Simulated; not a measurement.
# EuCsO2, HSE06: a self-consistent calculation at fixed positions

Program: an electronic-structure code (development build), plane waves with its own PAW datasets. The cell is a known structure type with other elements put in, then strained and with its atoms displaced. It was generated, and needn't be a real material.

## Input

Lengths are in Å, energies in eV and positions fractional. Keys for the starting density, mixing and convergence are left out.

```yaml
crystal:
  lattice:
    - [3.672637, -0.087411, -0.016155]
    - [-1.912019, 3.317464, 0.0152]
    - [-1.890995, 1.149946, 6.543057]
  atoms:
    - { symbol: Eu, position: [0.49456, 0.507518, 0.49722], spin: 7.0 }
    - { symbol: Cs, position: [0.003346, 0.000542, 0.001115] }
    - { symbol: O, position: [0.223141, 0.797466, 0.664701] }
    - { symbol: O, position: [0.765479, 0.193734, 0.345398] }
kpoints:
  mp_grid: { grid: [6, 6, 3], shift: [0, 0, 0] }
magnetization:
  spin_polarized: true
scf:
  occupations: { method: fermi_dirac, width: 0.0717 }
hamiltonian:
  pseudopotentials: { kind: paw }
  xc: hse06
basis:
  ecutwfc: 420
```

## Result

- Free energy: -15582.6712 eV per cell, -3895.6678 eV per atom (its zero depends on the PAW datasets)
- Energy extrapolated to zero smearing: -15582.6712 eV per cell
- Valence electrons: 38
- k-points at the start of the run: 56
- Spin: collinear
- Total spin moment of the cell: about 6.0 μB

Electrons near each atom are the smooth valence density's integral over a sphere (radii in Å: Eu 1.40, Cs 1.40, O 0.95). The spheres may overlap, only waves up to 11 Å⁻¹ are summed, and the values aren't ionic charges. The spin moments are the program's own, from other spheres that don't overlap.

| Atom | Electrons | Spin moment, μB |
|---|---|---|
| Eu 1 | 14.67 | 5.92 |
| Cs 2 | 6.74 | 0.00 |
| O 3 | 5.66 | -0.06 |
| O 4 | 5.68 | -0.05 |

Long-wave Fourier components of the smooth valence density, as its integral over the cell times exp(-iG·r), in electrons:

| h k l | d, Å | Re | Im |
|---|---|---|---|
| 0 0 1 | 6.532 | -14.0 | -0.09 |
| 0 0 2 | 3.266 | 9.63 | 0.57 |
| 1 -1 -1 | 3.227 | -5.61 | -0.64 |
| 0 1 0 | 3.224 | -3.54 | 0.55 |
| 0 1 1 | 3.107 | 3.80 | -0.29 |
| 1 0 0 | 3.096 | -5.32 | -0.35 |
| 1 -1 0 | 3.090 | 4.43 | 0.67 |
| 1 0 -1 | 2.994 | 4.12 | -0.45 |
| 1 -1 -2 | 2.730 | 18.0 | 0.88 |
| 0 1 -1 | 2.715 | 16.5 | -0.22 |
| 1 0 1 | 2.636 | 17.1 | 0.40 |
| 0 1 2 | 2.517 | -0.40 | -0.14 |
| 1 -1 1 | 2.497 | 0.66 | -1.00 |
| 1 0 -2 | 2.456 | 0.40 | 0.65 |

This state isn't known to be the ground state.
